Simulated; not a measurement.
# Sn4Cu4La2, r2SCAN: a self-consistent calculation at fixed positions

Program: an electronic-structure code (development build), plane waves with its own PAW datasets. The cell is a slab in vacuum. It was generated, and needn't be a real material.

## Input

Lengths are in Å, energies in eV and positions fractional. Keys for the starting density, mixing and convergence are left out.

```yaml
crystal:
  lattice:
    - [10.706043, 0.0, 0.0]
    - [-0.008421, -4.461973, 0.0]
    - [0.0, 0.0, 15.712691]
  atoms:
    - { symbol: Sn, position: [0.850643, 0.450272, 0.089164] }
    - { symbol: Sn, position: [0.124913, 0.046287, 0.209544] }
    - { symbol: Cu, position: [0.607521, 0.460785, 0.060672] }
    - { symbol: Cu, position: [0.386526, 0.973994, 0.212262] }
    - { symbol: La, position: [0.264143, 0.526755, 0.06368] }
    - { symbol: La, position: [0.737163, 0.941496, 0.229185] }
    - { symbol: Sn, position: [0.48779, 0.956778, 0.071315] }
    - { symbol: Sn, position: [0.534363, 0.457039, 0.212158] }
    - { symbol: Cu, position: [0.989986, 0.9274, 0.060179] }
    - { symbol: Cu, position: [0.976499, 0.458811, 0.222343] }
kpoints:
  mp_grid: { grid: [2, 4, 1], shift: [0.5, 0.0, 0.0] }
magnetization:
  spin_polarized: false
scf:
  occupations: { method: fermi_dirac }
  lower_state_search: "off"
hamiltonian:
  pseudopotentials: { kind: paw }
  xc: r2scan
basis:
  ecutwfc: 500
```

## Result

- Free energy: -63205.7665 eV per cell, -6320.5766 eV per atom (its zero depends on the PAW datasets)
- Energy extrapolated to zero smearing: -63205.6463 eV per cell
- Valence electrons: 154
- k-points at the start of the run: 4
- Spin: not polarised

Electrons near each atom are the smooth valence density's integral over a sphere (radii in Å: Sn 1.40, Cu 1.40, La 1.40). The spheres may overlap, only waves up to 11 Å⁻¹ are summed, and the values aren't ionic charges.

| Atom | Electrons |
|---|---|
| Sn 1 | 12.31 |
| Sn 2 | 12.20 |
| Cu 3 | 18.53 |
| Cu 4 | 18.43 |
| La 5 | 8.10 |
| La 6 | 8.17 |
| Sn 7 | 12.43 |
| Sn 8 | 12.37 |
| Cu 9 | 18.25 |
| Cu 10 | 18.45 |

Long-wave Fourier components of the smooth valence density, as its integral over the cell times exp(-iG·r), in electrons:

| h k l | d, Å | Re | Im |
|---|---|---|---|
| 0 0 1 | 15.713 | 84.2 | -105 |
| 1 0 0 | 10.706 | -2.31 | 6.55 |
| 1 0 1 | 8.848 | -2.99 | 8.74 |
| 1 0 -1 | 8.848 | -3.27 | 8.29 |
| 0 0 2 | 7.856 | -18.4 | -82.2 |
| 1 0 2 | 6.334 | 2.37 | 14.3 |
| 1 0 -2 | 6.334 | -8.32 | 9.38 |
| 2 0 0 | 5.353 | 43.9 | 4.02 |
| 0 0 3 | 5.238 | -19.9 | -9.03 |
| 2 0 1 | 5.067 | 31.1 | -30.2 |
| 2 0 -1 | 5.067 | 18.6 | 28.5 |
| 1 0 3 | 4.705 | 15.6 | 11.5 |
| 1 0 -3 | 4.705 | -15.4 | 4.95 |
| 0 1 0 | 4.462 | -1.16 | -1.17 |

This state isn't known to be the ground state.
